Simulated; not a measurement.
# RbH2P2, PBE: a self-consistent calculation at fixed positions

Program: an electronic-structure code (development build), plane waves with its own PAW datasets. The cell is a known structure type with other elements put in, then strained and with its atoms displaced. It was generated, and needn't be a real material.

## Input

Lengths are in Å, energies in eV and positions fractional. Keys for the starting density, mixing and convergence are left out.

```yaml
crystal:
  lattice:
    - [0.003443, 3.711669, -0.009467]
    - [3.76204, 0.003443, 0.000253]
    - [1.882318, 1.873382, -6.233706]
  atoms:
    - { symbol: Rb, position: [0.009, 0.962354, 0.036952] }
    - { symbol: H, position: [0.752388, 0.223567, 0.498763] }
    - { symbol: H, position: [0.208913, 0.755264, 0.52439] }
    - { symbol: P, position: [0.39185, 0.317273, 0.275489] }
    - { symbol: P, position: [0.689497, 0.617044, 0.699389] }
kpoints:
  mp_grid: { grid: [5, 5, 3], shift: [0.0, 0.0, 0.0] }
magnetization:
  spin_polarized: false
scf:
  occupations: { method: gaussian, width: 0.0181 }
  lower_state_search: "off"
hamiltonian:
  pseudopotentials: { kind: paw }
  xc: pbe
basis:
  ecutwfc: 420
```

## Result

- Free energy: -4805.5573 eV per cell, -961.1115 eV per atom (its zero depends on the PAW datasets)
- Energy extrapolated to zero smearing: -4805.5560 eV per cell
- Valence electrons: 21
- k-points at the start of the run: 38
- Spin: not polarised

Electrons near each atom are the smooth valence density's integral over a sphere (radii in Å: Rb 1.40, H 0.66, P 1.39). The spheres may overlap, only waves up to 11 Å⁻¹ are summed, and the values aren't ionic charges.

| Atom | Electrons |
|---|---|
| Rb 1 | 7.57 |
| H 2 | 0.46 |
| H 3 | 0.49 |
| P 4 | 4.04 |
| P 5 | 3.99 |

Long-wave Fourier components of the smooth valence density, as its integral over the cell times exp(-iG·r), in electrons:

| h k l | d, Å | Re | Im |
|---|---|---|---|
| 0 0 1 | 6.229 | 3.42 | -1.72 |
| 0 1 0 | 3.602 | 2.32 | 0.63 |
| 0 1 1 | 3.601 | 1.87 | -0.85 |
| 1 0 1 | 3.562 | 1.75 | -0.87 |
| 1 0 0 | 3.552 | 2.48 | 0.43 |
| 0 0 2 | 3.115 | 1.82 | -2.65 |
| 0 1 -1 | 2.788 | 5.89 | 1.99 |
| 0 1 2 | 2.788 | 6.23 | 0.04 |
| 1 0 2 | 2.774 | 5.65 | -2.07 |
| 1 0 -1 | 2.760 | 5.74 | -0.24 |
| 1 1 1 | 2.645 | 4.81 | -0.25 |
| 1 -1 0 | 2.640 | 4.39 | -2.16 |
| 1 1 2 | 2.437 | 3.59 | -0.80 |
| 1 -1 1 | 2.434 | 3.18 | -1.33 |

This state isn't known to be the ground state.
